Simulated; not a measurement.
# Hg2Ag2V2O8, RPBE: a self-consistent calculation at fixed positions

Program: an electronic-structure code (development build), plane waves with its own PAW datasets. The cell is a slab in vacuum. It was generated, and needn't be a real material.

## Input

Lengths are in Å, energies in eV and positions fractional. Keys for the starting density, mixing and convergence are left out.

```yaml
crystal:
  lattice:
    - [5.801626, 0.0, 0.0]
    - [2.786161, -5.000814, 0.0]
    - [0.0, 0.0, 23.16689776]
  atoms:
    - { symbol: Hg, position: [0.136174, 0.923372, 0.60939165] }
    - { symbol: Hg, position: [0.044612, 0.96892, 0.45594762] }
    - { symbol: Ag, position: [0.377949, 0.299546, 0.53625327] }
    - { symbol: Ag, position: [0.750139, 0.621872, 0.37766176] }
    - { symbol: V, position: [0.392919, 0.302286, 0.37225442] }
    - { symbol: V, position: [0.725919, 0.633395, 0.53302015] }
    - { symbol: O, position: [0.31141, 0.039, 0.37763624] }
    - { symbol: O, position: [0.82825, 0.291094, 0.52950635] }
    - { symbol: O, position: [0.757437, 0.179454, 0.36690282] }
    - { symbol: O, position: [0.366622, 0.864421, 0.53760762] }
    - { symbol: O, position: [0.878685, 0.673522, 0.59643432] }
    - { symbol: O, position: [0.403052, 0.429885, 0.63309719] }
    - { symbol: O, position: [0.281637, 0.518494, 0.44023526] }
    - { symbol: O, position: [0.834257, 0.732113, 0.47304053] }
kpoints:
  mp_grid: { grid: [4, 4, 1], shift: [0.0, 0.5, 0.0] }
magnetization:
  spin_polarized: false
scf:
  occupations: { method: gaussian, width: 0.0581 }
  lower_state_search: "off"
hamiltonian:
  pseudopotentials: { kind: paw }
  xc: rpbe
efield:
  axis: 3
  dipole_correction: true
  amplitude: -0.209
basis:
  ecutwfc: 420
```

## Result

- Free energy: -53230.8059 eV per cell, -3802.2004 eV per atom (its zero depends on the PAW datasets)
- Energy extrapolated to zero smearing: -53230.7851 eV per cell
- Valence electrons: 152
- k-points at the start of the run: 8
- Spin: not polarised

Electrons near each atom are the smooth valence density's integral over a sphere (radii in Å: Hg 1.40, Ag 1.40, V 1.40, O 0.95). The spheres may overlap, only waves up to 11 Å⁻¹ are summed, and the values aren't ionic charges.

| Atom | Electrons |
|---|---|
| Hg 1 | 18.39 |
| Hg 2 | 18.36 |
| Ag 3 | 17.76 |
| Ag 4 | 17.76 |
| V 5 | 12.74 |
| V 6 | 13.99 |
| O 7 | 5.55 |
| O 8 | 5.62 |
| O 9 | 5.50 |
| O 10 | 5.66 |
| O 11 | 5.53 |
| O 12 | 5.26 |
| O 13 | 5.52 |
| O 14 | 5.67 |

Long-wave Fourier components of the smooth valence density, as the integral over the cell of the density times exp(-iG·r), in electrons:

| h k l | d, Å | Re | Im |
|---|---|---|---|
| 0 0 1 | 23.167 | -128 | -9.61 |
| 0 0 2 | 11.583 | 69.9 | 10.4 |
| 0 0 3 | 7.722 | -8.59 | -0.33 |
| 0 0 4 | 5.792 | -26.9 | -14.6 |
| 1 0 0 | 5.068 | 3.52 | -6.92 |
| 0 1 0 | 5.001 | 0.08 | 5.63 |
| 1 1 0 | 4.968 | 3.89 | -0.34 |
| 1 0 1 | 4.951 | 8.49 | 11.1 |
| 1 0 -1 | 4.951 | -17.7 | 1.01 |
| 0 1 1 | 4.888 | -6.80 | -1.00 |
| 0 1 -1 | 4.888 | 5.17 | -10.3 |
| 1 1 1 | 4.858 | -4.44 | 11.4 |
| 1 1 -1 | 4.858 | -2.39 | -10.7 |
| 1 0 2 | 4.643 | -11.1 | -8.32 |

This state isn't known to be the ground state.
